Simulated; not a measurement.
# Na4Ag2As2, r2SCAN: a self-consistent calculation at fixed positions

Program: an electronic-structure code (development build), plane waves with its own PAW datasets. The cell is strained, with displaced atoms. It was generated, and needn't be a real material.

## Input

Lengths are in Å, energies in eV and positions fractional. Keys for the starting density, mixing and convergence are left out.

```yaml
crystal:
  lattice:
    - [4.357094, 3.659878, 0.024332]
    - [4.364304, -3.668489, -0.069021]
    - [0.02842, -0.070902, -5.619919]
  atoms:
    - { symbol: Na, position: [0.66252, 0.912581, 0.74104] }
    - { symbol: Na, position: [0.290699, 0.033643, 0.234495] }
    - { symbol: Na, position: [0.93729, 0.707188, 0.243542] }
    - { symbol: Na, position: [0.023613, 0.347978, 0.740707] }
    - { symbol: Ag, position: [0.516526, 0.499702, 0.058485] }
    - { symbol: Ag, position: [0.4862, 0.474585, 0.492148] }
    - { symbol: As, position: [0.179651, 0.829002, 0.792442] }
    - { symbol: As, position: [0.723475, 0.248233, 0.261538] }
kpoints:
  mp_grid: { grid: [3, 3, 3], shift: [0.5, 0.0, 0.0] }
magnetization:
  spin_polarized: false
scf:
  occupations: { method: fermi_dirac, width: 0.1049 }
  lower_state_search: "off"
hamiltonian:
  pseudopotentials: { kind: paw }
  xc: r2scan
basis:
  ecutwfc: 500
```

## Result

- Free energy: -30892.0242 eV per cell, -3861.5030 eV per atom (its zero depends on the PAW datasets)
- Energy extrapolated to zero smearing: -30892.0236 eV per cell
- Valence electrons: 104
- k-points at the start of the run: 14
- Spin: not polarised

Electrons near each atom are the smooth valence density's integral over a sphere (radii in Å: Na 1.40, Ag 1.40, As 1.40). The spheres may overlap, only waves up to 11 Å⁻¹ are summed, and the values aren't ionic charges.

| Atom | Electrons |
|---|---|
| Na 1 | 8.28 |
| Na 2 | 8.28 |
| Na 3 | 8.27 |
| Na 4 | 8.25 |
| Ag 5 | 18.63 |
| Ag 6 | 18.39 |
| As 7 | 14.02 |
| As 8 | 15.04 |

Long-wave Fourier components of the smooth valence density, as the integral over the cell of the density times exp(-iG·r), in electrons:

| h k l | d, Å | Re | Im |
|---|---|---|---|
| 0 0 1 | 5.618 | 1.66 | -7.16 |
| 0 1 0 | 5.615 | -18.8 | -0.57 |
| 1 0 0 | 5.605 | -20.7 | 2.28 |
| 1 1 0 | 4.361 | 34.9 | 0.88 |
| 0 1 1 | 4.024 | -11.7 | 14.6 |
| 1 0 -1 | 3.994 | -10.8 | -13.3 |
| 1 0 1 | 3.943 | 15.4 | 9.59 |
| 0 1 -1 | 3.921 | 17.0 | -1.97 |
| 1 -1 0 | 3.663 | 7.70 | -14.3 |
| 1 1 1 | 3.462 | 5.02 | -14.7 |
| 1 1 -1 | 3.428 | -1.67 | 4.22 |
| 1 -1 -1 | 3.105 | 18.6 | 0.44 |
| 1 -1 1 | 3.034 | -21.6 | -8.57 |
| 0 0 2 | 2.809 | -22.6 | -3.85 |

This state isn't known to be the ground state.
